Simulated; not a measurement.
# Zn2P4, r2SCAN: a self-consistent calculation at fixed positions

Program: an electronic-structure code (development build), plane waves with its own PAW datasets. The cell is a known structure type with other elements put in, at an estimated volume. It was generated, and needn't be a real material.

## Input

Lengths are in Å, energies in eV and positions fractional. Keys for the starting density, mixing and convergence are left out.

```yaml
crystal:
  lattice:
    - [5.279069, 0.0, 0.0]
    - [0.0, 5.279069, 0.0]
    - [0.0, 0.0, 3.517022]
  atoms:
    - { symbol: Zn, position: [0.0, 0.0, 0.0] }
    - { symbol: Zn, position: [0.5, 0.5, 0.5] }
    - { symbol: P, position: [0.303, 0.303, 0.0] }
    - { symbol: P, position: [0.197, 0.803, 0.5] }
    - { symbol: P, position: [0.697, 0.697, 0.0] }
    - { symbol: P, position: [0.803, 0.197, 0.5] }
kpoints:
  mp_grid: { grid: [4, 4, 5], shift: [0.5, 0.5, 0.5] }
magnetization:
  spin_polarized: false
scf:
  occupations: { method: gaussian, width: 0.1332 }
  lower_state_search: "off"
hamiltonian:
  pseudopotentials: { kind: paw }
  xc: r2scan
basis:
  ecutwfc: 500
```

## Result

- Free energy: -9682.7408 eV per cell, -1613.7901 eV per atom (its zero depends on the PAW datasets)
- Energy extrapolated to zero smearing: -9682.7330 eV per cell
- Valence electrons: 44
- k-points at the start of the run: 9
- Spin: not polarised

Electrons near each atom are the smooth valence density's integral over a sphere (radii in Å: Zn 1.40, P 1.39). The spheres may overlap, only waves up to 11 Å⁻¹ are summed, and the values aren't ionic charges.

| Atom | Electrons |
|---|---|
| Zn 1 | 12.25 |
| Zn 2 | 12.25 |
| P 3 | 4.44 |
| P 4 | 4.44 |
| P 5 | 4.44 |
| P 6 | 4.44 |

Long-wave Fourier components of the smooth valence density, as its integral over the cell times exp(-iG·r), in electrons:

| h k l | d, Å | Re | Im |
|---|---|---|---|
| 1 1 0 | 3.733 | 19.7 | 0.00 |
| 1 -1 0 | 3.733 | 19.7 | 0.00 |
| 0 1 1 | 2.927 | 14.5 | 0.00 |
| 0 1 -1 | 2.927 | 14.5 | 0.00 |
| 1 0 1 | 2.927 | 14.5 | 0.00 |
| 1 0 -1 | 2.927 | 14.5 | 0.00 |
| 0 2 0 | 2.639 | 11.8 | 0.00 |
| 2 0 0 | 2.639 | 11.8 | 0.00 |
| 1 1 1 | 2.560 | -3.97 | 0.00 |
| 1 1 -1 | 2.560 | -3.97 | 0.00 |
| 1 -1 1 | 2.560 | 3.97 | 0.00 |
| 1 -1 -1 | 2.560 | 3.97 | 0.00 |
| 1 2 0 | 2.361 | 1.93 | 0.00 |
| 1 -2 0 | 2.361 | -1.93 | 0.00 |

This state isn't known to be the ground state.
